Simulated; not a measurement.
# TlC, a composed functional with spin-orbit coupling: a self-consistent calculation at fixed positions

Program: an electronic-structure code (development build), plane waves with its own PAW datasets. The cell matches entry 4031661 of the Crystallography Open Database, at 1.001 times its volume per atom.

## Input

Lengths are in Å, energies in eV and positions fractional. Keys for the starting density, mixing and convergence are left out.

```yaml
crystal:
  lattice:
    - [3.994993, 0.0, 0.0]
    - [0.0, 3.994993, 0.0]
    - [0.0, 0.0, 3.994993]
  atoms:
    - { symbol: Tl, position: [0.0, 0.0, 0.0] }
    - { symbol: C, position: [0.5, 0.5, 0.5] }
kpoints:
  mp_grid: { grid: [3, 3, 3], shift: [0, 0, 0] }
magnetization:
  noncollinear: true
  spin_orbit: true
scf:
  occupations: { method: fermi_dirac, width: 0.0543 }
hamiltonian:
  pseudopotentials: { kind: paw_fr }
  xc:
    exchange: pbe
    correlation: pbe
    exx: { coeff: 0.133, omega: 0.246 }
basis:
  ecutwfc: 420
```

## Result

The hybrid ran on the mesh above. Its free energy and density were then corrected to a 5×5×5 mesh, by adding the change that a PBE run showed between the two meshes.

- Free energy: -11711.4519 eV per cell, -5855.7260 eV per atom (its zero depends on the PAW datasets)
- Valence electrons: 17
- k-points at the start of the run: 4
- Spin: spinor wavefunctions, with every site's spin moment under 0.01 μB

Electrons near each atom are the smooth valence density's integral over a sphere (radii in Å: Tl 1.40, C 1.06). The spheres may overlap, only waves up to 11 Å⁻¹ are summed, and the values aren't ionic charges.

| Atom | Electrons |
|---|---|
| Tl 1 | 11.07 |
| C 2 | 2.90 |

Long-wave Fourier components of the smooth valence density, as its integral over the cell times exp(-iG·r), in electrons:

| h k l | d, Å | Re | Im |
|---|---|---|---|
| 0 0 1 | 3.995 | 5.97 | 0.00 |
| 0 1 0 | 3.995 | 5.97 | 0.00 |
| 1 0 0 | 3.995 | 5.97 | 0.00 |
| 0 1 1 | 2.825 | 8.39 | 0.00 |
| 0 1 -1 | 2.825 | 8.39 | 0.00 |
| 1 0 1 | 2.825 | 8.39 | 0.00 |
| 1 0 -1 | 2.825 | 8.39 | 0.00 |
| 1 1 0 | 2.825 | 8.39 | 0.00 |
| 1 -1 0 | 2.825 | 8.39 | 0.00 |
| 1 1 1 | 2.307 | 3.60 | 0.00 |
| 1 1 -1 | 2.307 | 3.60 | 0.00 |
| 1 -1 1 | 2.307 | 3.60 | 0.00 |
| 1 -1 -1 | 2.307 | 3.60 | 0.00 |
| 0 0 2 | 1.998 | 4.85 | 0.00 |

A later search on this cell and these settings reached a state 305 meV per atom lower, so the state above isn't the ground state.
